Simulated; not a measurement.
# Rb2Br6Cd2, a composed functional: a self-consistent calculation at fixed positions

Program: an electronic-structure code (development build), plane waves with its own PAW datasets. The cell is a known structure type with other elements put in, at an estimated volume. It was generated, and needn't be a real material.

## Input

Lengths are in Å, energies in eV and positions fractional. Keys for the starting density, mixing and convergence are left out.

```yaml
crystal:
  lattice:
    - [7.897818, 0.0, 0.0]
    - [-3.948909, 6.839715, 0.0]
    - [0.0, 0.0, 6.757502]
  atoms:
    - { symbol: Rb, position: [0.6667, 0.3333, 0.25] }
    - { symbol: Rb, position: [0.3334, 0.6667, 0.75] }
    - { symbol: Br, position: [0.1667, 0.8333, 0.25] }
    - { symbol: Br, position: [0.3334, 0.1667, 0.75] }
    - { symbol: Br, position: [0.1667, 0.3334, 0.25] }
    - { symbol: Br, position: [0.8333, 0.1667, 0.75] }
    - { symbol: Br, position: [0.6666, 0.8333, 0.25] }
    - { symbol: Br, position: [0.8333, 0.6666, 0.75] }
    - { symbol: Cd, position: [0.0, 0.0, 0.0] }
    - { symbol: Cd, position: [0.0, 0.0, 0.5] }
kpoints:
  mp_grid: { grid: [3, 3, 3], shift: [0.0, 0.0, 0.0] }
magnetization:
  spin_polarized: false
scf:
  occupations: { method: fermi_dirac }
  lower_state_search: "off"
hamiltonian:
  pseudopotentials: { kind: paw }
  xc: { exchange: { b88: 0.22, pbe: 0.78 }, correlation: lyp }
basis:
  ecutwfc: 420
```

## Result

- Free energy: -39776.6381 eV per cell, -3977.6638 eV per atom (its zero depends on the PAW datasets)
- Energy extrapolated to zero smearing: -39776.6381 eV per cell
- Valence electrons: 100
- k-points at the start of the run: 8
- Spin: not polarised

Electrons near each atom are the smooth valence density's integral over a sphere (radii in Å: Rb 1.40, Br 1.40, Cd 1.40). The spheres may overlap, only waves up to 11 Å⁻¹ are summed, and the values aren't ionic charges.

| Atom | Electrons |
|---|---|
| Rb 1 | 7.40 |
| Rb 2 | 7.40 |
| Br 3 | 6.05 |
| Br 4 | 6.05 |
| Br 5 | 6.05 |
| Br 6 | 6.05 |
| Br 7 | 6.05 |
| Br 8 | 6.05 |
| Cd 9 | 18.55 |
| Cd 10 | 18.55 |

Long-wave Fourier components of the smooth valence density, as the integral over the cell of the density times exp(-iG·r), in electrons:

| h k l | d, Å | Re | Im |
|---|---|---|---|
| 0 1 0 | 6.840 | 34.9 | 0.00 |
| 1 0 0 | 6.840 | 34.9 | 0.00 |
| 1 -1 0 | 6.840 | 34.9 | 0.00 |
| 0 1 1 | 4.807 | -2.12 | 0.00 |
| 0 1 -1 | 4.807 | 2.12 | 0.00 |
| 1 0 1 | 4.807 | 2.12 | 0.00 |
| 1 0 -1 | 4.807 | -2.12 | 0.00 |
| 1 -1 1 | 4.807 | -2.12 | 0.00 |
| 1 -1 -1 | 4.807 | 2.12 | 0.00 |
| 1 1 0 | 3.949 | 33.4 | 0.00 |
| 1 -2 0 | 3.949 | 33.4 | 0.00 |
| 2 -1 0 | 3.949 | 33.4 | -0.01 |
| 0 2 0 | 3.420 | 13.5 | 0.00 |
| 2 0 0 | 3.420 | 13.5 | 0.00 |

This state isn't known to be the ground state.
